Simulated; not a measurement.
# GaMn3C5Ho2, r2SCAN: a self-consistent calculation at fixed positions

Program: an electronic-structure code (development build), plane waves with its own PAW datasets. The cell is a stack of two films. It was generated, and needn't be a real material.

## Input

Lengths are in Å, energies in eV and positions fractional. Keys for the starting density, mixing and convergence are left out.

```yaml
crystal:
  lattice:
    - [3.597892, -0.0002, -0.064946]
    - [0.0002, -3.622704, -0.02822]
    - [-0.175249, 0.07615, 10.002204]
  atoms:
    - { symbol: Ga, position: [0.243325, 0.856816, 0.101358] }
    - { symbol: Mn, position: [0.747586, 0.85735, 0.310937] }
    - { symbol: Mn, position: [0.265366, 0.352798, 0.30887] }
    - { symbol: Mn, position: [0.753424, 0.357716, 0.106802] }
    - { symbol: C, position: [0.755364, 0.359932, 0.302361] }
    - { symbol: Ho, position: [0.632894, 0.438189, 0.566031] }
    - { symbol: Ho, position: [0.136106, 0.952957, 0.847855] }
    - { symbol: C, position: [0.13865, 0.931183, 0.627655] }
    - { symbol: C, position: [0.638878, 0.448449, 0.907558] }
    - { symbol: C, position: [0.13545, 0.956936, 0.506184] }
    - { symbol: C, position: [0.620798, 0.458688, 0.79181] }
kpoints:
  mp_grid: { grid: [5, 5, 2], shift: [0.5, 0.0, 0.5] }
magnetization:
  spin_polarized: false
scf:
  occupations: { method: gaussian, width: 0.1098 }
  lower_state_search: standard
hamiltonian:
  pseudopotentials: { kind: paw }
  xc: r2scan
basis:
  ecutwfc: 500
```

## Result

- Free energy: -39412.8199 eV per cell, -3582.9836 eV per atom (its zero depends on the PAW datasets)
- Energy extrapolated to zero smearing: -39412.6993 eV per cell
- Valence electrons: 120
- k-points at the start of the run: 25
- Spin: not polarised

Electrons near each atom are the smooth valence density's integral over a sphere (radii in Å: Ga 1.40, Mn 1.40, C 1.06, Ho 1.40). The spheres may overlap, only waves up to 11 Å⁻¹ are summed, and the values aren't ionic charges.

| Atom | Electrons |
|---|---|
| Ga 1 | 12.32 |
| Mn 2 | 15.53 |
| Mn 3 | 15.58 |
| Mn 4 | 14.99 |
| C 5 | 4.57 |
| Ho 6 | 19.11 |
| Ho 7 | 19.17 |
| C 8 | 4.54 |
| C 9 | 4.64 |
| C 10 | 4.38 |
| C 11 | 4.70 |

Long-wave Fourier components of the smooth valence density, as its integral over the cell times exp(-iG·r), in electrons:

| h k l | d, Å | Re | Im |
|---|---|---|---|
| 0 0 1 | 9.996 | 0.47 | -13.8 |
| 0 0 2 | 4.998 | -7.87 | 1.06 |
| 0 1 0 | 3.622 | -2.23 | -4.55 |
| 1 0 0 | 3.596 | -0.99 | 4.02 |
| 1 0 -1 | 3.423 | 3.69 | -13.9 |
| 0 1 -1 | 3.423 | 17.4 | -1.08 |
| 0 1 1 | 3.389 | 9.26 | 11.2 |
| 1 0 1 | 3.346 | 17.6 | -7.67 |
| 0 0 3 | 3.332 | -7.04 | 12.1 |
| 1 0 -2 | 2.970 | -18.0 | -3.97 |
| 0 1 -2 | 2.955 | -2.69 | -18.0 |
| 0 1 2 | 2.912 | -13.4 | 13.9 |
| 1 0 2 | 2.871 | 6.42 | 15.2 |
| 1 -1 0 | 2.553 | 12.2 | -31.2 |

This state isn't known to be the ground state.
